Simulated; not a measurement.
# Ru7SPr4, PBE: a self-consistent calculation at fixed positions

Program: an electronic-structure code (development build), plane waves with its own PAW datasets. The cell is a crystal's, with a point defect. It was generated, and needn't be a real material.

## Input

Lengths are in Å, energies in eV and positions fractional. Keys for the starting density, mixing and convergence are left out.

```yaml
crystal:
  lattice:
    - [-3.709745, -0.110936, 3.666497]
    - [3.870737, -0.13945, 3.827489]
    - [-0.028514, 7.733259, -0.250387]
  atoms:
    - { symbol: Ru, position: [0.017862, 0.238381, 0.637463] }
    - { symbol: Ru, position: [0.505171, 0.725887, 0.108769] }
    - { symbol: Ru, position: [0.269854, 0.494105, 0.886826] }
    - { symbol: Ru, position: [0.755739, 0.998501, 0.38541] }
    - { symbol: Ru, position: [0.277405, 0.01048, 0.373537] }
    - { symbol: Ru, position: [0.731272, 0.496979, 0.885096] }
    - { symbol: Ru, position: [0.003019, 0.788948, 0.602048] }
    - { symbol: S, position: [0.471066, 0.261769, 0.120929] }
    - { symbol: Pr, position: [0.024512, 0.990744, 0.989205] }
    - { symbol: Pr, position: [0.484806, 0.532755, 0.496683] }
    - { symbol: Pr, position: [0.053274, 0.503099, 0.218728] }
    - { symbol: Pr, position: [0.48072, 0.009835, 0.737771] }
kpoints:
  mp_grid: { grid: [4, 4, 3], shift: [0.0, 0.0, 0.0] }
magnetization:
  spin_polarized: false
scf:
  occupations: { method: fermi_dirac }
  lower_state_search: "off"
hamiltonian:
  pseudopotentials: { kind: paw }
  xc: pbe
basis:
  ecutwfc: 420
```

## Result

- Free energy: -69791.5462 eV per cell, -5815.9622 eV per atom (its zero depends on the PAW datasets)
- Energy extrapolated to zero smearing: -69790.8683 eV per cell
- Valence electrons: 170
- k-points at the start of the run: 26
- Spin: not polarised

Electrons near each atom are the smooth valence density's integral over a sphere (radii in Å: Ru 1.40, S 1.32, Pr 1.40). The spheres may overlap, only waves up to 11 Å⁻¹ are summed, and the values aren't ionic charges.

| Atom | Electrons |
|---|---|
| Ru 1 | 15.27 |
| Ru 2 | 15.43 |
| Ru 3 | 15.51 |
| Ru 4 | 15.28 |
| Ru 5 | 15.28 |
| Ru 6 | 15.31 |
| Ru 7 | 15.33 |
| S 8 | 5.51 |
| Pr 9 | 10.60 |
| Pr 10 | 10.59 |
| Pr 11 | 10.68 |
| Pr 12 | 10.67 |

Long-wave Fourier components of the smooth valence density, as its integral over the cell times exp(-iG·r), in electrons:

| h k l | d, Å | Re | Im |
|---|---|---|---|
| 0 0 1 | 7.721 | -4.05 | 6.96 |
| 0 1 0 | 5.438 | 2.05 | 9.17 |
| 1 0 0 | 5.212 | 3.38 | -8.73 |
| 0 1 -1 | 4.558 | -35.6 | 16.0 |
| 1 0 -1 | 4.407 | -11.3 | -12.2 |
| 0 1 1 | 4.342 | -19.3 | -8.24 |
| 1 0 1 | 4.238 | -14.0 | 10.3 |
| 0 0 2 | 3.860 | 9.16 | 5.88 |
| 1 -1 0 | 3.788 | 10.0 | 9.61 |
| 1 1 0 | 3.739 | 4.06 | -7.36 |
| 1 1 -1 | 3.455 | 1.63 | -11.4 |
| 1 -1 1 | 3.408 | 6.71 | 7.54 |
| 1 -1 -1 | 3.393 | -5.01 | 0.58 |
| 1 1 1 | 3.281 | 1.11 | -3.59 |

This state isn't known to be the ground state.
